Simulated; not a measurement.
# O6Ga2MoHf, PBE with spin-orbit coupling: a self-consistent calculation at fixed positions

Program: an electronic-structure code (development build), plane waves with its own PAW datasets. The cell is a known structure type with other elements put in, at an estimated volume. It was generated, and needn't be a real material.

## Input

Lengths are in Å, energies in eV and positions fractional. Keys for the starting density, mixing and convergence are left out.

```yaml
crystal:
  lattice:
    - [0.0, 3.742068, 3.742068]
    - [3.742068, 0.0, 3.742068]
    - [3.742068, 3.742068, 0.0]
  atoms:
    - { symbol: O, position: [0.736, 0.264, 0.264] }
    - { symbol: O, position: [0.264, 0.736, 0.264] }
    - { symbol: O, position: [0.264, 0.736, 0.736] }
    - { symbol: O, position: [0.736, 0.264, 0.736] }
    - { symbol: O, position: [0.264, 0.264, 0.736] }
    - { symbol: O, position: [0.736, 0.736, 0.264] }
    - { symbol: Ga, position: [0.25, 0.25, 0.25] }
    - { symbol: Ga, position: [0.75, 0.75, 0.75] }
    - { symbol: Mo, position: [0.5, 0.5, 0.5] }
    - { symbol: Hf, position: [0.0, 0.0, 0.0] }
kpoints:
  mp_grid: { grid: [4, 4, 4], shift: [0.0, 0.0, 0.0] }
magnetization:
  noncollinear: true
  spin_orbit: true
scf:
  occupations: { method: fermi_dirac }
hamiltonian:
  pseudopotentials: { kind: paw_fr }
  xc: pbe
basis:
  ecutwfc: 420
```

## Result

- Free energy: -31667.5956 eV per cell, -3166.7596 eV per atom (its zero depends on the PAW datasets)
- Energy extrapolated to zero smearing: -31667.5871 eV per cell
- Valence electrons: 102
- k-points at the start of the run: 8
- Spin: spinor wavefunctions, with every site's spin moment under 0.01 μB

Electrons near each atom are the smooth valence density's integral over a sphere (radii in Å: O 0.95, Ga 1.40, Mo 1.40, Hf 1.40). The spheres may overlap, only waves up to 11 Å⁻¹ are summed, and the values aren't ionic charges.

| Atom | Electrons |
|---|---|
| O 1 | 5.94 |
| O 2 | 5.94 |
| O 3 | 5.94 |
| O 4 | 5.94 |
| O 5 | 5.94 |
| O 6 | 5.94 |
| Ga 7 | 11.73 |
| Ga 8 | 11.73 |
| Mo 9 | 15.94 |
| Hf 10 | 25.18 |

Long-wave Fourier components of the smooth valence density, as its integral over the cell times exp(-iG·r), in electrons:

| h k l | d, Å | Re | Im |
|---|---|---|---|
| 0 0 1 | 4.321 | 8.09 | 0.00 |
| 0 1 0 | 4.321 | 8.09 | 0.00 |
| 1 0 0 | 4.321 | 8.09 | 0.00 |
| 1 1 1 | 4.321 | 8.09 | 0.00 |
| 0 1 1 | 3.742 | 18.8 | 0.00 |
| 1 0 1 | 3.742 | 18.8 | 0.00 |
| 1 1 0 | 3.742 | 18.8 | 0.00 |
| 0 1 -1 | 2.646 | 31.4 | 0.00 |
| 1 0 -1 | 2.646 | 31.4 | 0.00 |
| 1 1 2 | 2.646 | 31.4 | 0.00 |
| 1 2 1 | 2.646 | 31.4 | 0.00 |
| 1 -1 0 | 2.646 | 31.4 | 0.00 |
| 2 1 1 | 2.646 | 31.4 | 0.00 |
| 0 1 2 | 2.257 | 9.17 | 0.00 |

This state isn't known to be the ground state.
